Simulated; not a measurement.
# V2O2Cl2, r2SCAN0: a self-consistent calculation at fixed positions

Program: an electronic-structure code (development build), plane waves with its own PAW datasets. The cell is a known structure type with other elements put in, at an estimated volume. It was generated, and needn't be a real material.

## Input

Lengths are in Å, energies in eV and positions fractional. Keys for the starting density, mixing and convergence are left out.

```yaml
crystal:
  lattice:
    - [3.650055, 0.0, 0.0]
    - [0.0, 3.268129, 0.0]
    - [0.0, 0.0, 8.146149]
  atoms:
    - { symbol: V, position: [0.25, 0.25, 0.104], spin: 2.0 }
    - { symbol: V, position: [0.75, 0.75, 0.896], spin: 2.0 }
    - { symbol: O, position: [0.25, 0.75, 0.963] }
    - { symbol: O, position: [0.75, 0.25, 0.037] }
    - { symbol: Cl, position: [0.25, 0.75, 0.328] }
    - { symbol: Cl, position: [0.75, 0.25, 0.672] }
kpoints:
  mp_grid: { grid: [3, 3, 1], shift: [0, 0, 0] }
magnetization:
  spin_polarized: true
scf:
  occupations: { method: fermi_dirac, width: 0.0217 }
hamiltonian:
  pseudopotentials: { kind: paw }
  xc: r2scan0
basis:
  ecutwfc: 500
```

## Result

The hybrid ran on the mesh above. Its free energy and density were then corrected to a 5×6×3 mesh, by adding the change that an r2SCAN run showed between the two meshes.

- Free energy: -9142.8220 eV per cell, -1523.8037 eV per atom (its zero depends on the PAW datasets)
- Valence electrons: 52
- k-points at the start of the run: 4
- Spin: collinear
- Total spin moment of the cell: about 4.0 μB

Electrons near each atom are the smooth valence density's integral over a sphere (radii in Å: V 1.40, O 0.95, Cl 1.28). The spheres may overlap, only waves up to 11 Å⁻¹ are summed, and the values aren't ionic charges. The spin moments are the program's own, from other spheres that don't overlap.

| Atom | Electrons | Spin moment, μB |
|---|---|---|
| V 1 | 12.80 | 1.51 |
| V 2 | 12.80 | 1.51 |
| O 3 | 5.94 | 0.03 |
| O 4 | 5.94 | 0.03 |
| Cl 5 | 6.26 | 0.00 |
| Cl 6 | 6.26 | 0.00 |

Long-wave Fourier components of the smooth valence density, as its integral over the cell times exp(-iG·r), in electrons:

| h k l | d, Å | Re | Im |
|---|---|---|---|
| 0 0 1 | 8.146 | 24.2 | 0.00 |
| 0 0 2 | 4.073 | 8.98 | 0.00 |
| 1 0 1 | 3.331 | -15.6 | 0.00 |
| 1 0 -1 | 3.331 | 15.6 | 0.00 |
| 0 1 1 | 3.033 | -5.71 | 0.00 |
| 0 1 -1 | 3.033 | 5.71 | 0.00 |
| 1 0 2 | 2.718 | -6.16 | 0.00 |
| 1 0 -2 | 2.718 | 6.16 | 0.00 |
| 0 0 3 | 2.715 | 6.75 | 0.00 |
| 0 1 2 | 2.549 | -21.9 | 0.00 |
| 0 1 -2 | 2.549 | 21.9 | 0.00 |
| 1 1 0 | 2.435 | -1.41 | 0.00 |
| 1 -1 0 | 2.435 | 1.41 | 0.00 |
| 1 1 1 | 2.333 | -5.43 | 0.00 |

This state isn't known to be the ground state. A hybrid can settle in a wrong state on a partly filled d or f shell, so these values are doubtful.
